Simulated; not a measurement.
# P8S8, r2SCAN: a self-consistent calculation at fixed positions

Program: an electronic-structure code (development build), plane waves with its own PAW datasets. The cell is a known structure type with other elements put in, at an estimated volume. It was generated, and needn't be a real material.

## Input

Lengths are in Å, energies in eV and positions fractional. Keys for the starting density, mixing and convergence are left out.

```yaml
crystal:
  lattice:
    - [4.783841, 4.4901, 0.0]
    - [4.783841, -4.4901, 0.0]
    - [1.85642, 0.0, -8.359948]
  atoms:
    - { symbol: P, position: [0.7954, 0.2052, 0.9447] }
    - { symbol: P, position: [0.7948, 0.2046, 0.5553] }
    - { symbol: P, position: [0.2046, 0.7948, 0.0553] }
    - { symbol: P, position: [0.2052, 0.7954, 0.4447] }
    - { symbol: P, position: [0.4384, 0.2458, 0.8692] }
    - { symbol: P, position: [0.7542, 0.5616, 0.6308] }
    - { symbol: P, position: [0.5616, 0.7542, 0.1308] }
    - { symbol: P, position: [0.2458, 0.4384, 0.3692] }
    - { symbol: S, position: [0.9401, 0.0599, 0.75] }
    - { symbol: S, position: [0.0599, 0.9401, 0.25] }
    - { symbol: S, position: [0.4499, 0.5501, 0.75] }
    - { symbol: S, position: [0.5501, 0.4499, 0.25] }
    - { symbol: S, position: [0.4917, 0.1031, 0.6623] }
    - { symbol: S, position: [0.8969, 0.5083, 0.8377] }
    - { symbol: S, position: [0.5083, 0.8969, 0.3377] }
    - { symbol: S, position: [0.1031, 0.4917, 0.1623] }
kpoints:
  mp_grid: { grid: [3, 3, 2], shift: [0.5, 0.5, 0.5] }
magnetization:
  spin_polarized: false
scf:
  occupations: { method: fermi_dirac }
  lower_state_search: "off"
hamiltonian:
  pseudopotentials: { kind: paw }
  xc: r2scan
basis:
  ecutwfc: 500
```

## Result

- Free energy: -13321.9794 eV per cell, -832.6237 eV per atom (its zero depends on the PAW datasets)
- Energy extrapolated to zero smearing: -13321.9794 eV per cell
- Valence electrons: 88
- k-points at the start of the run: 6
- Spin: not polarised

Electrons near each atom are the smooth valence density's integral over a sphere (radii in Å: P 1.39, S 1.32). The spheres may overlap, only waves up to 11 Å⁻¹ are summed, and the values aren't ionic charges.

| Atom | Electrons |
|---|---|
| P 1 | 4.63 |
| P 2 | 4.63 |
| P 3 | 4.63 |
| P 4 | 4.63 |
| P 5 | 4.72 |
| P 6 | 4.72 |
| P 7 | 4.72 |
| P 8 | 4.72 |
| S 9 | 5.50 |
| S 10 | 5.50 |
| S 11 | 5.54 |
| S 12 | 5.54 |
| S 13 | 5.49 |
| S 14 | 5.49 |
| S 15 | 5.49 |
| S 16 | 5.49 |

Long-wave Fourier components of the smooth valence density, as its integral over the cell times exp(-iG·r), in electrons:

| h k l | d, Å | Re | Im |
|---|---|---|---|
| 0 1 0 | 6.473 | -4.83 | 0.00 |
| 1 0 0 | 6.473 | -4.83 | 0.00 |
| 0 1 1 | 5.537 | 8.77 | 0.00 |
| 1 0 1 | 5.537 | -8.77 | 0.00 |
| 0 1 -1 | 4.782 | -15.5 | 0.00 |
| 1 0 -1 | 4.782 | 15.5 | 0.00 |
| 1 1 0 | 4.670 | 10.3 | 0.00 |
| 1 -1 0 | 4.490 | -5.71 | 0.00 |
| 0 0 2 | 4.180 | -14.8 | 0.00 |
| 1 -1 1 | 3.956 | 4.01 | 0.00 |
| 1 -1 -1 | 3.956 | -4.01 | 0.00 |
| 0 1 2 | 3.780 | 5.84 | 0.00 |
| 1 0 2 | 3.780 | 5.84 | 0.00 |
| 1 1 2 | 3.516 | -2.52 | 0.00 |

This state isn't known to be the ground state.
